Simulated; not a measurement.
# Re2Ag2O8, r2SCAN: a self-consistent calculation at fixed positions

Program: an electronic-structure code (development build), plane waves with its own PAW datasets. The cell matches entry 2008824 of the Crystallography Open Database, at 0.961 times its volume per atom.

## Input

Lengths are in Å, energies in eV and positions fractional. Keys for the starting density, mixing and convergence are left out.

```yaml
crystal:
  lattice:
    - [-2.65056922, 2.65056922, 5.81838526]
    - [2.65056922, -2.65056922, 5.81838526]
    - [2.65056922, 2.65056922, -5.81838526]
  atoms:
    - { symbol: Re, position: [0.375, 0.125, 0.25] }
    - { symbol: Re, position: [0.625, 0.875, 0.75] }
    - { symbol: Ag, position: [0.125, 0.375, 0.75] }
    - { symbol: Ag, position: [0.875, 0.625, 0.25] }
    - { symbol: O, position: [0.42408, 0.27248, 0.6128] }
    - { symbol: O, position: [0.77248, 0.65968, 0.8484] }
    - { symbol: O, position: [0.15968, 0.81128, 0.8872] }
    - { symbol: O, position: [0.31128, 0.92408, 0.6516] }
    - { symbol: O, position: [0.57592, 0.72752, 0.3872] }
    - { symbol: O, position: [0.22752, 0.34032, 0.1516] }
    - { symbol: O, position: [0.84032, 0.18872, 0.1128] }
    - { symbol: O, position: [0.68872, 0.07592, 0.3484] }
kpoints:
  mp_grid: { grid: [4, 4, 5], shift: [0.0, 0.0, 0.5] }
magnetization:
  spin_polarized: false
scf:
  occupations: { method: fermi_dirac }
  lower_state_search: "off"
hamiltonian:
  pseudopotentials: { kind: paw }
  xc: r2scan
basis:
  ecutwfc: 500
```

## Result

- Free energy: -41514.1616 eV per cell, -3459.5135 eV per atom (its zero depends on the PAW datasets)
- Energy extrapolated to zero smearing: -41514.1616 eV per cell
- Valence electrons: 116
- k-points at the start of the run: 42
- Spin: not polarised

Electrons near each atom are the smooth valence density's integral over a sphere (radii in Å: Re 1.40, Ag 1.40, O 0.95). The spheres may overlap, only waves up to 11 Å⁻¹ are summed, and the values aren't ionic charges.

| Atom | Electrons |
|---|---|
| Re 1 | 15.96 |
| Re 2 | 15.96 |
| Ag 3 | 17.78 |
| Ag 4 | 17.78 |
| O 5 | 5.81 |
| O 6 | 5.81 |
| O 7 | 5.81 |
| O 8 | 5.81 |
| O 9 | 5.81 |
| O 10 | 5.81 |
| O 11 | 5.81 |
| O 12 | 5.81 |

Long-wave Fourier components of the smooth valence density, as its integral over the cell times exp(-iG·r), in electrons:

| h k l | d, Å | Re | Im |
|---|---|---|---|
| 0 1 0 | 4.824 | -0.40 | 0.00 |
| 0 1 -1 | 4.824 | -0.40 | 0.00 |
| 1 0 0 | 4.824 | 0.40 | 0.00 |
| 1 0 -1 | 4.824 | -0.40 | 0.00 |
| 2 0 -1 | 3.151 | -44.4 | 0.00 |
| 0 2 -1 | 3.151 | 44.4 | 0.00 |
| 1 1 0 | 3.151 | -44.4 | 0.00 |
| 1 1 -2 | 3.151 | 44.4 | 0.00 |
| 2 1 -2 | 3.130 | -0.47 | 0.00 |
| 1 2 -2 | 3.130 | 0.47 | 0.00 |
| 1 2 -1 | 3.130 | -0.47 | 0.00 |
| 2 1 -1 | 3.130 | -0.47 | 0.00 |
| 2 2 -2 | 2.909 | -23.1 | 0.00 |
| 1 -1 1 | 2.651 | -19.8 | 0.00 |

This state isn't known to be the ground state.
